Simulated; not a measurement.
# V10, PBE: a self-consistent calculation at fixed positions

Program: an electronic-structure code (development build), plane waves with its own PAW datasets. The cell is a slab in vacuum. It was generated, and needn't be a real material.

## Input

Lengths are in Å, energies in eV and positions fractional. Keys for the starting density, mixing and convergence are left out.

```yaml
crystal:
  lattice:
    - [2.660076, 0.0, 0.0]
    - [-0.903916, -2.515665, 0.0]
    - [0.0, 0.0, 30.062947]
  atoms:
    - { symbol: V, position: [0.248888, 0.747188, 0.034557] }
    - { symbol: V, position: [0.745017, 0.264509, 0.107861] }
    - { symbol: V, position: [0.264302, 0.752767, 0.179468] }
    - { symbol: V, position: [0.727256, 0.218451, 0.252419] }
    - { symbol: V, position: [0.242729, 0.74693, 0.327885] }
    - { symbol: V, position: [0.781577, 0.29741, 0.399032] }
    - { symbol: V, position: [0.252577, 0.749458, 0.471755] }
    - { symbol: V, position: [0.77265, 0.280532, 0.546975] }
    - { symbol: V, position: [0.273405, 0.76247, 0.618015] }
    - { symbol: V, position: [0.75503, 0.264175, 0.690686] }
kpoints:
  mp_grid: { grid: [7, 7, 1], shift: [0.0, 0.5, 0.0] }
magnetization:
  spin_polarized: false
scf:
  occupations: { method: fermi_dirac }
  lower_state_search: "off"
hamiltonian:
  pseudopotentials: { kind: paw }
  xc: pbe
basis:
  ecutwfc: 420
```

## Result

- Free energy: -29121.6460 eV per cell, -2912.1646 eV per atom (its zero depends on the PAW datasets)
- Energy extrapolated to zero smearing: -29121.3315 eV per cell
- Valence electrons: 130
- k-points at the start of the run: 25
- Spin: not polarised

Electrons near each atom are the smooth valence density's integral over a sphere (radii in Å: V 1.40). The spheres may overlap, only waves up to 11 Å⁻¹ are summed, and the values aren't ionic charges.

| Atom | Electrons |
|---|---|
| V 1 | 12.09 |
| V 2 | 12.30 |
| V 3 | 12.31 |
| V 4 | 12.25 |
| V 5 | 12.29 |
| V 6 | 12.33 |
| V 7 | 12.26 |
| V 8 | 12.29 |
| V 9 | 12.32 |
| V 10 | 12.10 |

Long-wave Fourier components of the smooth valence density, as its integral over the cell times exp(-iG·r), in electrons:

| h k l | d, Å | Re | Im |
|---|---|---|---|
| 0 0 1 | 30.063 | -27.8 | -32.3 |
| 0 0 2 | 15.031 | 4.45 | -28.5 |
| 0 0 3 | 10.021 | 9.35 | -5.96 |
| 0 0 4 | 7.516 | -5.26 | -0.88 |
| 0 0 5 | 6.013 | -2.99 | -9.68 |
| 0 0 6 | 5.011 | 4.17 | -9.49 |
| 0 0 7 | 4.295 | 3.25 | -0.91 |
| 0 0 8 | 3.758 | -4.13 | -1.93 |
| 0 0 9 | 3.340 | 0.31 | -12.2 |
| 0 0 10 | 3.006 | 3.95 | -5.43 |
| 0 0 11 | 2.733 | 0.50 | 0.13 |
| 0 1 0 | 2.516 | -2.96 | 0.63 |
| 0 1 1 | 2.507 | 6.19 | 3.41 |
| 0 1 -1 | 2.507 | -1.56 | 4.05 |

This state isn't known to be the ground state.
